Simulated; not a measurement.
# C4Pt2Rb4, r2SCAN: a self-consistent calculation at fixed positions

Program: an electronic-structure code (development build), plane waves with its own PAW datasets. The cell is disordered. It was generated, and needn't be a real material.

## Input

Lengths are in Å, energies in eV and positions fractional. Keys for the starting density, mixing and convergence are left out.

```yaml
crystal:
  lattice:
    - [5.617853, -1.111356, -0.288925]
    - [0.991926, 7.373469, 0.928273]
    - [0.855586, 0.113879, 6.434656]
  atoms:
    - { symbol: C, position: [0.542044, 0.877986, 0.945616] }
    - { symbol: C, position: [0.920583, 0.198516, 0.305644] }
    - { symbol: C, position: [0.343873, 0.163787, 0.957259] }
    - { symbol: C, position: [0.806181, 0.958003, 0.242159] }
    - { symbol: Pt, position: [0.780759, 0.220968, 0.970878] }
    - { symbol: Pt, position: [0.556316, 0.148019, 0.637084] }
    - { symbol: Rb, position: [0.621139, 0.568034, 0.6656] }
    - { symbol: Rb, position: [0.332054, 0.444273, 0.209251] }
    - { symbol: Rb, position: [0.038194, 0.869368, 0.870465] }
    - { symbol: Rb, position: [0.310554, 0.91265, 0.341093] }
kpoints:
  mp_grid: { grid: [3, 3, 3], shift: [0.0, 0.0, 0.0] }
magnetization:
  spin_polarized: false
scf:
  occupations: { method: fermi_dirac }
  lower_state_search: "off"
hamiltonian:
  pseudopotentials: { kind: paw }
  xc: r2scan
basis:
  ecutwfc: 500
```

## Result

- Free energy: -39174.5455 eV per cell, -3917.4545 eV per atom (its zero depends on the PAW datasets)
- Energy extrapolated to zero smearing: -39174.4537 eV per cell
- Valence electrons: 88
- k-points at the start of the run: 14
- Spin: not polarised

Electrons near each atom are the smooth valence density's integral over a sphere (radii in Å: C 1.06, Pt 1.40, Rb 1.40). The spheres may overlap, only waves up to 11 Å⁻¹ are summed, and the values aren't ionic charges.

| Atom | Electrons |
|---|---|
| C 1 | 3.13 |
| C 2 | 3.18 |
| C 3 | 3.16 |
| C 4 | 3.19 |
| Pt 5 | 16.76 |
| Pt 6 | 16.78 |
| Rb 7 | 7.48 |
| Rb 8 | 7.49 |
| Rb 9 | 7.53 |
| Rb 10 | 7.53 |

Long-wave Fourier components of the smooth valence density, as the integral over the cell of the density times exp(-iG·r), in electrons:

| h k l | d, Å | Re | Im |
|---|---|---|---|
| 0 1 0 | 7.380 | 20.0 | -22.7 |
| 0 0 1 | 6.387 | 10.5 | 8.67 |
| 1 0 0 | 5.699 | -16.9 | 14.3 |
| 0 1 1 | 5.274 | 6.61 | -2.74 |
| 1 -1 0 | 4.697 | -15.9 | -4.10 |
| 0 1 -1 | 4.481 | -2.80 | -9.62 |
| 1 0 1 | 4.450 | -1.25 | -2.54 |
| 1 1 0 | 4.345 | 15.8 | 10.3 |
| 1 0 -1 | 4.078 | 25.0 | 15.8 |
| 1 1 1 | 3.900 | 6.14 | -0.77 |
| 1 -1 -1 | 3.842 | -17.1 | 14.5 |
| 1 -1 1 | 3.728 | 12.3 | 2.53 |
| 0 2 0 | 3.690 | -7.47 | -6.85 |
| 0 2 1 | 3.448 | 4.32 | -0.41 |

This state isn't known to be the ground state.
